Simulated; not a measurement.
# Cu6As2Co8, a composed functional +U: a self-consistent calculation at fixed positions

Program: an electronic-structure code (development build), plane waves with its own PAW datasets. The cell is a known structure type with other elements put in, at an estimated volume. It was generated, and needn't be a real material.

## Input

Lengths are in Å, energies in eV and positions fractional. Keys for the starting density, mixing and convergence are left out.

```yaml
crystal:
  lattice:
    - [6.725083, 0.0, 0.0]
    - [0.0, 5.842976, 0.0]
    - [0.0, 0.0, 5.586499]
  atoms:
    - { symbol: Cu, position: [0.0, 0.1533, 0.5005] }
    - { symbol: Cu, position: [0.5, 0.8467, 0.0005] }
    - { symbol: Cu, position: [0.2478, 0.3258, 0.9919] }
    - { symbol: Cu, position: [0.2522, 0.6742, 0.4919] }
    - { symbol: Cu, position: [0.7522, 0.3258, 0.9919] }
    - { symbol: Cu, position: [0.7478, 0.6742, 0.4919] }
    - { symbol: As, position: [0.0, 0.8277, 0.0] }
    - { symbol: As, position: [0.5, 0.1723, 0.5] }
    - { symbol: Co, position: [0.0, 0.8225, 0.6411] }
    - { symbol: Co, position: [0.5, 0.1775, 0.1411] }
    - { symbol: Co, position: [0.0, 0.1474, 0.1255] }
    - { symbol: Co, position: [0.5, 0.8526, 0.6255] }
    - { symbol: Co, position: [0.2565, 0.3354, 0.6199] }
    - { symbol: Co, position: [0.2435, 0.6646, 0.1199] }
    - { symbol: Co, position: [0.7435, 0.3354, 0.6199] }
    - { symbol: Co, position: [0.7565, 0.6646, 0.1199] }
kpoints:
  mp_grid: { grid: [3, 3, 3], shift: [0.5, 0.5, 0.5] }
magnetization:
  spin_polarized: false
scf:
  occupations: { method: fermi_dirac }
  lower_state_search: "off"
hamiltonian:
  pseudopotentials: { kind: paw }
  xc: { exchange: rpbe, correlation: lyp }
  hubbard:
    projectors: all-electron-ortho-atomic
    sites:
      - { species: Co, l: d, u_eff: 3.47 }
      - { species: Cu, l: d, u_eff: 6.16 }
basis:
  ecutwfc: 420
```

## Result

- Free energy: -90510.4084 eV per cell, -5656.9005 eV per atom (its zero depends on the PAW datasets)
- Energy extrapolated to zero smearing: -90510.0905 eV per cell
- Valence electrons: 280
- k-points at the start of the run: 8
- Spin: not polarised

Electrons near each atom are the smooth valence density's integral over a sphere (radii in Å: Cu 1.40, As 1.40, Co 1.39). The spheres may overlap, only waves up to 11 Å⁻¹ are summed, and the values aren't ionic charges.

| Atom | Electrons |
|---|---|
| Cu 1 | 19.35 |
| Cu 2 | 19.35 |
| Cu 3 | 19.45 |
| Cu 4 | 19.45 |
| Cu 5 | 19.45 |
| Cu 6 | 19.45 |
| As 7 | 15.66 |
| As 8 | 15.66 |
| Co 9 | 17.62 |
| Co 10 | 17.62 |
| Co 11 | 17.56 |
| Co 12 | 17.56 |
| Co 13 | 17.49 |
| Co 14 | 17.49 |
| Co 15 | 17.49 |
| Co 16 | 17.49 |

Eigenvalues of the Hubbard occupation matrices (for one spin):

- Cu 1 3d: 0.97 0.97 0.98 0.99 0.99
- Cu 2 3d: 0.97 0.97 0.98 0.99 0.99
- Cu 3 3d: 0.97 0.97 0.98 0.99 0.99
- Cu 4 3d: 0.97 0.97 0.98 0.99 0.99
- Cu 5 3d: 0.97 0.97 0.98 0.99 0.99
- Cu 6 3d: 0.97 0.97 0.98 0.99 0.99
- Co 9 3d: 0.72 0.81 0.83 0.90 0.90
- Co 10 3d: 0.72 0.81 0.83 0.90 0.90
- Co 11 3d: 0.71 0.82 0.82 0.90 0.90
- Co 12 3d: 0.71 0.82 0.82 0.90 0.90
- Co 13 3d: 0.71 0.77 0.85 0.89 0.91
- Co 14 3d: 0.71 0.77 0.85 0.89 0.91
- Co 15 3d: 0.71 0.77 0.85 0.89 0.91
- Co 16 3d: 0.71 0.77 0.85 0.89 0.91

Long-wave Fourier components of the smooth valence density, as its integral over the cell times exp(-iG·r), in electrons:

| h k l | d, Å | Re | Im |
|---|---|---|---|
| 0 1 0 | 5.843 | 0.89 | 0.00 |
| 1 1 0 | 4.411 | 0.00 | -1.57 |
| 1 -1 0 | 4.411 | 0.00 | 1.57 |
| 1 0 1 | 4.297 | -4.03 | 0.44 |
| 1 0 -1 | 4.297 | -4.03 | -0.44 |
| 0 1 1 | 4.038 | 0.50 | -6.61 |
| 0 1 -1 | 4.038 | -0.50 | -6.61 |
| 1 1 1 | 3.462 | -4.63 | -1.45 |
| 1 1 -1 | 3.462 | -4.63 | 1.45 |
| 1 -1 1 | 3.462 | -4.63 | -1.45 |
| 1 -1 -1 | 3.462 | -4.63 | 1.45 |
| 2 0 0 | 3.362 | -8.86 | 0.00 |
| 0 2 0 | 2.921 | -101 | 0.00 |
| 2 1 0 | 2.914 | 104 | 0.00 |

This state isn't known to be the ground state.
